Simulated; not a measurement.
# CaB6, PBE: a self-consistent calculation at fixed positions

Program: an electronic-structure code (development build), plane waves with its own PAW datasets. The cell is strained, with displaced atoms. It was generated, and needn't be a real material.

## Input

Lengths are in Å, energies in eV and positions fractional. Keys for the starting density, mixing and convergence are left out.

```yaml
crystal:
  lattice:
    - [4.050574, 0.040127, 0.032296]
    - [0.040127, 4.047358, -0.047921]
    - [0.032296, -0.047921, 3.953732]
  atoms:
    - { symbol: Ca, position: [0.054274, 0.014762, 0.991635] }
    - { symbol: B, position: [0.458965, 0.485749, 0.207039] }
    - { symbol: B, position: [0.476574, 0.468567, 0.777595] }
    - { symbol: B, position: [0.210011, 0.527392, 0.475602] }
    - { symbol: B, position: [0.83033, 0.499257, 0.51983] }
    - { symbol: B, position: [0.510785, 0.227418, 0.502676] }
    - { symbol: B, position: [0.485994, 0.796906, 0.455672] }
kpoints:
  mp_grid: { grid: [5, 5, 5], shift: [0.0, 0.5, 0.0] }
magnetization:
  spin_polarized: false
scf:
  occupations: { method: fermi_dirac, width: 0.0223 }
  lower_state_search: "off"
hamiltonian:
  pseudopotentials: { kind: paw }
  xc: pbe
basis:
  ecutwfc: 420
```

## Result

- Free energy: -2752.2422 eV per cell, -393.1775 eV per atom (its zero depends on the PAW datasets)
- Energy extrapolated to zero smearing: -2752.2420 eV per cell
- Valence electrons: 28
- k-points at the start of the run: 63
- Spin: not polarised

Electrons near each atom are the smooth valence density's integral over a sphere (radii in Å: Ca 1.40, B 1.15). The spheres may overlap, only waves up to 11 Å⁻¹ are summed, and the values aren't ionic charges.

| Atom | Electrons |
|---|---|
| Ca 1 | 8.48 |
| B 2 | 4.09 |
| B 3 | 3.95 |
| B 4 | 4.35 |
| B 5 | 3.51 |
| B 6 | 4.07 |
| B 7 | 3.70 |

Long-wave Fourier components of the smooth valence density, as its integral over the cell times exp(-iG·r), in electrons:

| h k l | d, Å | Re | Im |
|---|---|---|---|
| 1 0 0 | 4.050 | -0.09 | -3.46 |
| 0 1 0 | 4.046 | -0.29 | -0.98 |
| 0 0 1 | 3.953 | -0.15 | -0.19 |
| 1 1 0 | 2.891 | 6.35 | -0.99 |
| 0 1 -1 | 2.862 | 6.28 | -0.95 |
| 1 0 1 | 2.852 | 5.70 | -1.16 |
| 1 -1 0 | 2.834 | 5.89 | -1.14 |
| 1 0 -1 | 2.805 | 6.39 | -2.27 |
| 0 1 1 | 2.794 | 7.20 | -0.45 |
| 1 1 -1 | 2.340 | 5.09 | -2.20 |
| 1 -1 1 | 2.335 | 6.88 | -0.68 |
| 1 1 1 | 2.328 | 5.16 | -1.73 |
| 1 -1 -1 | 2.273 | 5.02 | -1.32 |
| 2 0 0 | 2.025 | 4.24 | -1.51 |

This state isn't known to be the ground state.
